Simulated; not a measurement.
# ReO6YSr2, a composed functional: a self-consistent calculation at fixed positions

Program: an electronic-structure code (development build), plane waves with its own PAW datasets. The cell matches entry 1534232 of the Crystallography Open Database, at 0.974 times its volume per atom.

## Input

Lengths are in Å, energies in eV and positions fractional. Keys for the starting density, mixing and convergence are left out.

```yaml
crystal:
  lattice:
    - [0.0, 4.062698, 4.062698]
    - [4.062698, 0.0, 4.062698]
    - [4.062698, 4.062698, 0.0]
  atoms:
    - { symbol: Re, position: [0.0, 0.0, 0.0] }
    - { symbol: O, position: [0.75, 0.25, 0.25] }
    - { symbol: O, position: [0.25, 0.75, 0.25] }
    - { symbol: O, position: [0.25, 0.75, 0.75] }
    - { symbol: O, position: [0.75, 0.25, 0.75] }
    - { symbol: O, position: [0.25, 0.25, 0.75] }
    - { symbol: O, position: [0.75, 0.75, 0.25] }
    - { symbol: "Y", position: [0.5, 0.5, 0.5] }
    - { symbol: Sr, position: [0.25, 0.25, 0.25] }
    - { symbol: Sr, position: [0.75, 0.75, 0.75] }
kpoints:
  mp_grid: { grid: [4, 4, 4], shift: [0.0, 0.0, 0.0] }
magnetization:
  spin_polarized: false
scf:
  occupations: { method: fermi_dirac }
  lower_state_search: "off"
hamiltonian:
  pseudopotentials: { kind: paw }
  xc: { exchange: r2scan, correlation: pbesol }
basis:
  ecutwfc: 500
```

## Result

- Free energy: -25314.6963 eV per cell, -2531.4696 eV per atom (its zero depends on the PAW datasets)
- Energy extrapolated to zero smearing: -25314.6083 eV per cell
- Valence electrons: 82
- k-points at the start of the run: 8
- Spin: not polarised

Electrons near each atom are the smooth valence density's integral over a sphere (radii in Å: Re 1.40, O 0.95, Y 1.40, Sr 1.40). The spheres may overlap, only waves up to 11 Å⁻¹ are summed, and the values aren't ionic charges.

| Atom | Electrons |
|---|---|
| Re 1 | 13.90 |
| O 2 | 5.79 |
| O 3 | 5.79 |
| O 4 | 5.79 |
| O 5 | 5.79 |
| O 6 | 5.79 |
| O 7 | 5.79 |
| Y 8 | 10.04 |
| Sr 9 | 7.97 |
| Sr 10 | 7.97 |

Long-wave Fourier components of the smooth valence density, as its integral over the cell times exp(-iG·r), in electrons:

| h k l | d, Å | Re | Im |
|---|---|---|---|
| 0 0 1 | 4.691 | 3.38 | 0.00 |
| 0 1 0 | 4.691 | 3.38 | 0.00 |
| 1 0 0 | 4.691 | 3.38 | 0.00 |
| 1 1 1 | 4.691 | 3.38 | 0.00 |
| 0 1 1 | 4.063 | 15.6 | 0.00 |
| 1 0 1 | 4.063 | 15.6 | 0.00 |
| 1 1 0 | 4.063 | 15.6 | 0.00 |
| 0 1 -1 | 2.873 | 12.7 | 0.00 |
| 1 0 -1 | 2.873 | 12.7 | 0.00 |
| 1 1 2 | 2.873 | 12.7 | 0.00 |
| 1 2 1 | 2.873 | 12.7 | 0.00 |
| 1 -1 0 | 2.873 | 12.7 | 0.00 |
| 2 1 1 | 2.873 | 12.7 | 0.00 |
| 0 1 2 | 2.450 | 2.19 | 0.00 |

This state isn't known to be the ground state.
